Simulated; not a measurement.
# Ba2WMnO6, LDA: a self-consistent calculation at fixed positions

Program: an electronic-structure code (development build), plane waves with its own PAW datasets. The cell is a known structure type with other elements put in, at an estimated volume. It was generated, and needn't be a real material.

## Input

Lengths are in Å, energies in eV and positions fractional. Keys for the starting density, mixing and convergence are left out.

```yaml
crystal:
  lattice:
    - [0.0, 4.04531781, 4.04531781]
    - [4.04531781, 0.0, 4.04531781]
    - [4.04531781, 4.04531781, 0.0]
  atoms:
    - { symbol: Ba, position: [0.25, 0.25, 0.25] }
    - { symbol: Ba, position: [0.75, 0.75, 0.75] }
    - { symbol: W, position: [0.0, 0.0, 0.0] }
    - { symbol: Mn, position: [0.5, 0.5, 0.5] }
    - { symbol: O, position: [0.753, 0.247, 0.247] }
    - { symbol: O, position: [0.247, 0.753, 0.247] }
    - { symbol: O, position: [0.247, 0.753, 0.753] }
    - { symbol: O, position: [0.753, 0.247, 0.753] }
    - { symbol: O, position: [0.247, 0.247, 0.753] }
    - { symbol: O, position: [0.753, 0.753, 0.247] }
kpoints:
  mp_grid: { grid: [4, 4, 4], shift: [0.0, 0.0, 0.0] }
magnetization:
  spin_polarized: false
scf:
  occupations: { method: fermi_dirac, width: 0.0122 }
  lower_state_search: "off"
hamiltonian:
  pseudopotentials: { kind: paw }
  xc: lda
basis:
  ecutwfc: 420
```

## Result

- Free energy: -28870.9756 eV per cell, -2887.0976 eV per atom (its zero depends on the PAW datasets)
- Energy extrapolated to zero smearing: -28870.9702 eV per cell
- Valence electrons: 85
- k-points at the start of the run: 8
- Spin: not polarised

Electrons near each atom are the smooth valence density's integral over a sphere (radii in Å: Ba 1.40, W 1.40, Mn 1.40, O 0.95). The spheres may overlap, only waves up to 11 Å⁻¹ are summed, and the values aren't ionic charges.

| Atom | Electrons |
|---|---|
| Ba 1 | 7.41 |
| Ba 2 | 7.41 |
| W 3 | 13.00 |
| Mn 4 | 14.87 |
| O 5 | 5.66 |
| O 6 | 5.66 |
| O 7 | 5.66 |
| O 8 | 5.66 |
| O 9 | 5.66 |
| O 10 | 5.66 |

Long-wave Fourier components of the smooth valence density, as the integral over the cell of the density times exp(-iG·r), in electrons:

| h k l | d, Å | Re | Im |
|---|---|---|---|
| 0 0 1 | 4.671 | -1.74 | 0.00 |
| 0 1 0 | 4.671 | -1.74 | 0.00 |
| 1 0 0 | 4.671 | -1.74 | 0.00 |
| 1 1 1 | 4.671 | -1.74 | 0.00 |
| 0 1 1 | 4.045 | 20.9 | 0.00 |
| 1 0 1 | 4.045 | 20.9 | 0.00 |
| 1 1 0 | 4.045 | 20.9 | 0.00 |
| 0 1 -1 | 2.861 | 14.4 | 0.00 |
| 1 0 -1 | 2.861 | 14.4 | 0.00 |
| 1 1 2 | 2.861 | 14.4 | 0.00 |
| 1 2 1 | 2.861 | 14.4 | 0.00 |
| 1 -1 0 | 2.861 | 14.4 | 0.00 |
| 2 1 1 | 2.861 | 14.4 | 0.00 |
| 0 1 2 | 2.439 | -3.61 | 0.00 |

This state isn't known to be the ground state. Spin polarisation was switched off, and a magnetic state may lie much lower.
